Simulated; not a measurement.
# Rb4V4O10, PBE +U: a self-consistent calculation at fixed positions

Program: an electronic-structure code (development build), plane waves with its own PAW datasets. The cell is a known structure type with other elements put in, at an estimated volume. It was generated, and needn't be a real material.

## Input

Lengths are in Å, energies in eV and positions fractional. Keys for the starting density, mixing and convergence are left out.

```yaml
crystal:
  lattice:
    - [5.7277001, 1.93217016, 0.0]
    - [6.99238198, -1.93217016, -6.95358026]
    - [1.26468188, 3.86434032, -6.95358026]
  atoms:
    - { symbol: Rb, position: [0.321825, 0.875195, 0.276685] }
    - { symbol: Rb, position: [0.821825, 0.375195, 0.776685] }
    - { symbol: Rb, position: [0.178175, 0.624805, 0.223315] }
    - { symbol: Rb, position: [0.678175, 0.124805, 0.723315] }
    - { symbol: V, position: [0.07298, 0.632, 0.77951] }
    - { symbol: V, position: [0.57298, 0.132, 0.27951] }
    - { symbol: V, position: [0.42702, 0.868, 0.72049] }
    - { symbol: V, position: [0.92702, 0.368, 0.22049] }
    - { symbol: O, position: [0.25685, 0.09915, 0.42115] }
    - { symbol: O, position: [0.75685, 0.59915, 0.92115] }
    - { symbol: O, position: [0.24315, 0.40085, 0.07885] }
    - { symbol: O, position: [0.74315, 0.90085, 0.57885] }
    - { symbol: O, position: [0.25, 0.75, 0.75] }
    - { symbol: O, position: [0.75, 0.25, 0.25] }
    - { symbol: O, position: [0.23265, 0.51975, 0.64355] }
    - { symbol: O, position: [0.73265, 0.01975, 0.14355] }
    - { symbol: O, position: [0.26735, 0.98025, 0.85645] }
    - { symbol: O, position: [0.76735, 0.48025, 0.35645] }
kpoints:
  mp_grid: { grid: [4, 3, 3], shift: [0.5, 0.5, 0.0] }
magnetization:
  spin_polarized: true
scf:
  occupations: { method: fermi_dirac }
hamiltonian:
  pseudopotentials: { kind: paw }
  xc: pbe
  hubbard:
    projectors: all-electron-ortho-atomic
    sites: [{ species: V, l: d, u_eff: 4.95 }]
basis:
  ecutwfc: 420
```

## Result

- Free energy: -30391.3414 eV per cell, -1688.4079 eV per atom (its zero depends on the PAW datasets)
- Energy extrapolated to zero smearing: -30391.3413 eV per cell
- Valence electrons: 148
- k-points at the start of the run: 18 (the crystal's symmetry wasn't imposed)
- Spin: collinear
- Total spin moment of the cell: about 0.0 μB

Electrons near each atom are the smooth valence density's integral over a sphere (radii in Å: Rb 1.40, V 1.40, O 0.95). The spheres may overlap, only waves up to 11 Å⁻¹ are summed, and the values aren't ionic charges. The spin moments are the program's own, from other spheres that don't overlap.

| Atom | Electrons | Spin moment, μB |
|---|---|---|
| Rb 1 | 7.47 | 0.00 |
| Rb 2 | 7.47 | 0.00 |
| Rb 3 | 7.47 | 0.00 |
| Rb 4 | 7.47 | 0.00 |
| V 5 | 13.19 | -0.77 |
| V 6 | 13.19 | -0.77 |
| V 7 | 13.19 | 0.77 |
| V 8 | 13.19 | 0.77 |
| O 9 | 5.73 | 0.00 |
| O 10 | 5.73 | 0.00 |
| O 11 | 5.73 | 0.00 |
| O 12 | 5.73 | 0.00 |
| O 13 | 5.71 | 0.00 |
| O 14 | 5.71 | 0.00 |
| O 15 | 5.66 | 0.09 |
| O 16 | 5.66 | 0.09 |
| O 17 | 5.66 | -0.09 |
| O 18 | 5.66 | -0.09 |

Long-wave Fourier components of the smooth valence density, as its integral over the cell times exp(-iG·r), in electrons:

| h k l | d, Å | Re | Im |
|---|---|---|---|
| 0 1 1 | 6.954 | -44.6 | 0.00 |
| 1 1 0 | 5.635 | -5.25 | 0.00 |
| 1 2 1 | 4.820 | 39.9 | 0.00 |
| 1 0 -1 | 4.039 | -6.62 | 0.00 |
| 0 1 -1 | 3.655 | 20.7 | 0.00 |
| 1 0 1 | 3.655 | 20.7 | 0.00 |
| 0 2 2 | 3.477 | 29.2 | 0.00 |
| 1 1 2 | 3.316 | 12.4 | 0.00 |
| 0 2 0 | 3.316 | 12.4 | 0.00 |
| 1 3 2 | 3.228 | -40.6 | 0.00 |
| 0 0 2 | 3.161 | -51.8 | 0.00 |
| 1 -1 0 | 3.161 | -51.8 | 0.00 |
| 2 2 0 | 2.818 | -50.8 | 0.00 |
| 2 3 1 | 2.791 | -16.7 | 0.00 |

This state isn't known to be the ground state.
